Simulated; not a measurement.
# Si2Tb, PBE: a self-consistent calculation at fixed positions

Program: an electronic-structure code (development build), plane waves with its own PAW datasets. The cell is a known structure type with other elements put in, then strained and with its atoms displaced. It was generated, and needn't be a real material.

## Input

Lengths are in Å, energies in eV and positions fractional. Keys for the starting density, mixing and convergence are left out.

```yaml
crystal:
  lattice:
    - [2.05152, 3.492347, -0.023668]
    - [-2.090116, 3.514631, -0.018542]
    - [-0.004987, -0.02371, 4.062474]
  atoms:
    - { symbol: Si, position: [0.3475, 0.334557, 0.483023] }
    - { symbol: Si, position: [0.666987, 0.672188, 0.48928] }
    - { symbol: Tb, position: [0.001615, 0.998514, 0.010802] }
kpoints:
  mp_grid: { grid: [5, 5, 5], shift: [0.5, 0.0, 0.5] }
magnetization:
  spin_polarized: false
scf:
  occupations: { method: fermi_dirac }
  lower_state_search: "off"
hamiltonian:
  pseudopotentials: { kind: paw }
  xc: pbe
basis:
  ecutwfc: 420
```

## Result

- Free energy: -11212.1977 eV per cell, -3737.3992 eV per atom (its zero depends on the PAW datasets)
- Energy extrapolated to zero smearing: -11211.8149 eV per cell
- Valence electrons: 27
- k-points at the start of the run: 63
- Spin: not polarised

Electrons near each atom are the smooth valence density's integral over a sphere (radii in Å: Si 1.40, Tb 1.40). The spheres may overlap, only waves up to 11 Å⁻¹ are summed, and the values aren't ionic charges.

| Atom | Electrons |
|---|---|
| Si 1 | 3.56 |
| Si 2 | 3.56 |
| Tb 3 | 16.91 |

Long-wave Fourier components of the smooth valence density, as its integral over the cell times exp(-iG·r), in electrons:

| h k l | d, Å | Re | Im |
|---|---|---|---|
| 0 0 1 | 4.062 | 10.1 | -1.32 |
| 0 1 0 | 3.582 | 11.5 | 0.16 |
| 1 0 0 | 3.548 | 11.3 | -0.05 |
| 1 1 0 | 3.503 | 11.5 | 0.10 |
| 0 1 -1 | 2.692 | 11.3 | 0.74 |
| 1 0 -1 | 2.683 | 11.4 | 0.51 |
| 0 1 1 | 2.682 | 11.2 | -0.58 |
| 1 1 -1 | 2.669 | 11.1 | 0.61 |
| 1 0 1 | 2.662 | 11.2 | -0.79 |
| 1 1 1 | 2.638 | 11.0 | -0.70 |
| 1 -1 0 | 2.071 | 8.24 | -0.16 |
| 1 2 0 | 2.044 | 8.04 | 0.06 |
| 0 0 2 | 2.031 | 7.87 | -1.03 |
| 2 1 0 | 2.025 | 7.89 | -0.09 |

This state isn't known to be the ground state.
